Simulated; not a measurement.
# CuO4Gd2, PBE: a self-consistent calculation at fixed positions

Program: an electronic-structure code (development build), plane waves with its own PAW datasets. The cell matches entry 2020198 of the Crystallography Open Database, at 0.978 times its volume per atom.

## Input

Lengths are in Å, energies in eV and positions fractional. Keys for the starting density, mixing and convergence are left out.

```yaml
crystal:
  lattice:
    - [0.0, 3.863638, 0.0]
    - [3.863638, 0.0, 0.0]
    - [1.931819, 1.931819, -5.895721]
  atoms:
    - { symbol: Cu, position: [0.0, 0.0, 0.0] }
    - { symbol: O, position: [0.5, 0.0, 0.0] }
    - { symbol: O, position: [0.0, 0.5, 0.0] }
    - { symbol: O, position: [0.75, 0.25, 0.5] }
    - { symbol: O, position: [0.25, 0.75, 0.5] }
    - { symbol: Gd, position: [0.34916, 0.34916, 0.30168] }
    - { symbol: Gd, position: [0.65084, 0.65084, 0.69832] }
kpoints:
  mp_grid: { grid: [5, 5, 3], shift: [0.5, 0.5, 0.0] }
magnetization:
  spin_polarized: false
scf:
  occupations: { method: fermi_dirac }
  lower_state_search: "off"
hamiltonian:
  pseudopotentials: { kind: paw }
  xc: pbe
basis:
  ecutwfc: 420
```

## Result

- Free energy: -27552.8192 eV per cell, -3936.1170 eV per atom (its zero depends on the PAW datasets)
- Energy extrapolated to zero smearing: -27552.1277 eV per cell
- Valence electrons: 79
- k-points at the start of the run: 24
- Spin: not polarised

Electrons near each atom are the smooth valence density's integral over a sphere (radii in Å: Cu 1.40, O 0.95, Gd 1.40). The spheres may overlap, only waves up to 11 Å⁻¹ are summed, and the values aren't ionic charges.

| Atom | Electrons |
|---|---|
| Cu 1 | 19.25 |
| O 2 | 5.65 |
| O 3 | 5.65 |
| O 4 | 5.70 |
| O 5 | 5.70 |
| Gd 6 | 15.95 |
| Gd 7 | 15.95 |

Long-wave Fourier components of the smooth valence density, as its integral over the cell times exp(-iG·r), in electrons:

| h k l | d, Å | Re | Im |
|---|---|---|---|
| 0 0 1 | 5.896 | 7.74 | 0.00 |
| 0 1 0 | 3.672 | 1.37 | 0.00 |
| 0 1 1 | 3.672 | 1.37 | 0.00 |
| 1 0 0 | 3.672 | 1.37 | 0.00 |
| 1 0 1 | 3.672 | 1.37 | 0.00 |
| 0 0 2 | 2.948 | 15.7 | 0.00 |
| 0 1 2 | 2.755 | 32.5 | 0.00 |
| 0 1 -1 | 2.755 | 32.5 | 0.00 |
| 1 0 2 | 2.755 | 32.5 | 0.00 |
| 1 0 -1 | 2.755 | 32.5 | 0.00 |
| 1 1 1 | 2.732 | 16.2 | 0.00 |
| 1 -1 0 | 2.732 | 16.2 | 0.00 |
| 1 1 0 | 2.479 | 7.69 | 0.00 |
| 1 1 2 | 2.479 | 7.69 | 0.00 |

This state isn't known to be the ground state.
